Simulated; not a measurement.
# MnO2H2, r2SCAN: a self-consistent calculation at fixed positions

Program: an electronic-structure code (development build), plane waves with its own PAW datasets. The cell is strained, with displaced atoms. It was generated, and needn't be a real material.

## Input

Lengths are in Å, energies in eV and positions fractional. Keys for the starting density, mixing and convergence are left out.

```yaml
crystal:
  lattice:
    - [1.672718, 2.881056, 0.005344]
    - [-1.64747, 2.866479, -0.003322]
    - [0.011946, 0.001609, 4.586967]
  atoms:
    - { symbol: Mn, position: [0.005908, 0.029769, 0.005135] }
    - { symbol: O, position: [0.341361, 0.302781, 0.226382] }
    - { symbol: O, position: [0.649039, 0.680946, 0.764565] }
    - { symbol: H, position: [0.353879, 0.329782, 0.472581] }
    - { symbol: H, position: [0.672542, 0.665419, 0.541173] }
kpoints:
  mp_grid: { grid: [6, 6, 4], shift: [0.0, 0.0, 0.0] }
magnetization:
  spin_polarized: false
scf:
  occupations: { method: tetrahedron }
  lower_state_search: "off"
hamiltonian:
  pseudopotentials: { kind: paw }
  xc: r2scan
basis:
  ecutwfc: 500
```

## Result

- Free energy: -5070.7568 eV per cell, -1014.1514 eV per atom (its zero depends on the PAW datasets)
- Valence electrons: 29
- k-points at the start of the run: 76
- Spin: not polarised

Electrons near each atom are the smooth valence density's integral over a sphere (radii in Å: Mn 1.40, O 0.95, H 0.66). The spheres may overlap, only waves up to 11 Å⁻¹ are summed, and the values aren't ionic charges.

| Atom | Electrons |
|---|---|
| Mn 1 | 14.27 |
| O 2 | 5.71 |
| O 3 | 5.78 |
| H 4 | 0.72 |
| H 5 | 0.91 |

Long-wave Fourier components of the smooth valence density, as its integral over the cell times exp(-iG·r), in electrons:

| h k l | d, Å | Re | Im |
|---|---|---|---|
| 0 0 1 | 4.587 | 12.4 | -0.29 |
| 1 0 0 | 2.886 | 4.68 | -0.47 |
| 1 1 0 | 2.874 | 4.65 | -2.64 |
| 0 1 0 | 2.864 | 6.24 | -2.04 |
| 1 0 1 | 2.448 | 2.57 | -1.07 |
| 1 0 -1 | 2.437 | 15.3 | -0.05 |
| 1 1 1 | 2.436 | 15.0 | -1.71 |
| 1 1 -1 | 2.434 | 2.27 | -2.08 |
| 0 1 -1 | 2.434 | 16.1 | -1.21 |
| 0 1 1 | 2.425 | 1.71 | -2.58 |
| 0 0 2 | 2.293 | 2.17 | -1.02 |
| 1 0 2 | 1.800 | 8.54 | -0.52 |
| 0 1 -2 | 1.794 | 9.12 | -0.88 |
| 1 1 2 | 1.793 | 9.61 | -1.30 |

This state isn't known to be the ground state.
